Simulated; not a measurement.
# Ge3AsS3, a composed functional: a self-consistent calculation at fixed positions

Program: an electronic-structure code (development build), plane waves with its own PAW datasets. The cell is a known structure type with other elements put in, at an estimated volume. It was generated, and needn't be a real material.

## Input

Lengths are in Å, energies in eV and positions fractional. Keys for the starting density, mixing and convergence are left out.

```yaml
crystal:
  lattice:
    - [5.55789, 0.0, 0.0]
    - [-1.519835, 5.346046, 0.0]
    - [-1.519835, -2.012137, 4.952933]
  atoms:
    - { symbol: Ge, position: [0.9957, 0.9957, 0.6088] }
    - { symbol: Ge, position: [0.6088, 0.9957, 0.9957] }
    - { symbol: Ge, position: [0.9957, 0.6088, 0.9957] }
    - { symbol: As, position: [0.4458, 0.4458, 0.4458] }
    - { symbol: S, position: [0.431, 0.431, 0.067] }
    - { symbol: S, position: [0.067, 0.431, 0.431] }
    - { symbol: S, position: [0.431, 0.067, 0.431] }
kpoints:
  mp_grid: { grid: [4, 4, 4], shift: [0.5, 0.5, 0.5] }
magnetization:
  spin_polarized: false
scf:
  occupations: { method: gaussian, width: 0.0133 }
  lower_state_search: "off"
hamiltonian:
  pseudopotentials: { kind: paw }
  xc: { exchange: r2scan, correlation: pbe }
basis:
  ecutwfc: 500
```

## Result

- Free energy: -20484.6026 eV per cell, -2926.3718 eV per atom (its zero depends on the PAW datasets)
- Energy extrapolated to zero smearing: -20484.6023 eV per cell
- Valence electrons: 75
- k-points at the start of the run: 10
- Spin: not polarised

Electrons near each atom are the smooth valence density's integral over a sphere (radii in Å: Ge 1.40, As 1.40, S 1.32). The spheres may overlap, only waves up to 11 Å⁻¹ are summed, and the values aren't ionic charges.

| Atom | Electrons |
|---|---|
| Ge 1 | 12.37 |
| Ge 2 | 12.37 |
| Ge 3 | 12.37 |
| As 4 | 14.90 |
| S 5 | 5.50 |
| S 6 | 5.50 |
| S 7 | 5.50 |

Long-wave Fourier components of the smooth valence density, as its integral over the cell times exp(-iG·r), in electrons:

| h k l | d, Å | Re | Im |
|---|---|---|---|
| 0 0 1 | 4.953 | -1.31 | -1.58 |
| 0 1 0 | 4.953 | -1.31 | -1.58 |
| 1 0 0 | 4.953 | -1.31 | -1.58 |
| 1 0 -1 | 4.435 | 5.01 | 0.00 |
| 0 1 -1 | 4.435 | 5.01 | 0.00 |
| 1 -1 0 | 4.435 | 5.01 | 0.00 |
| 1 1 -1 | 3.304 | -26.6 | 2.78 |
| 1 -1 1 | 3.304 | -26.6 | 2.78 |
| 1 -1 -1 | 3.304 | -26.6 | -2.78 |
| 0 1 1 | 2.985 | -1.34 | 20.2 |
| 1 0 1 | 2.985 | -1.34 | 20.2 |
| 1 1 0 | 2.985 | -1.34 | 20.2 |
| 0 1 -2 | 2.650 | -6.70 | 14.2 |
| 0 2 -1 | 2.650 | -6.70 | -14.2 |

This state isn't known to be the ground state.
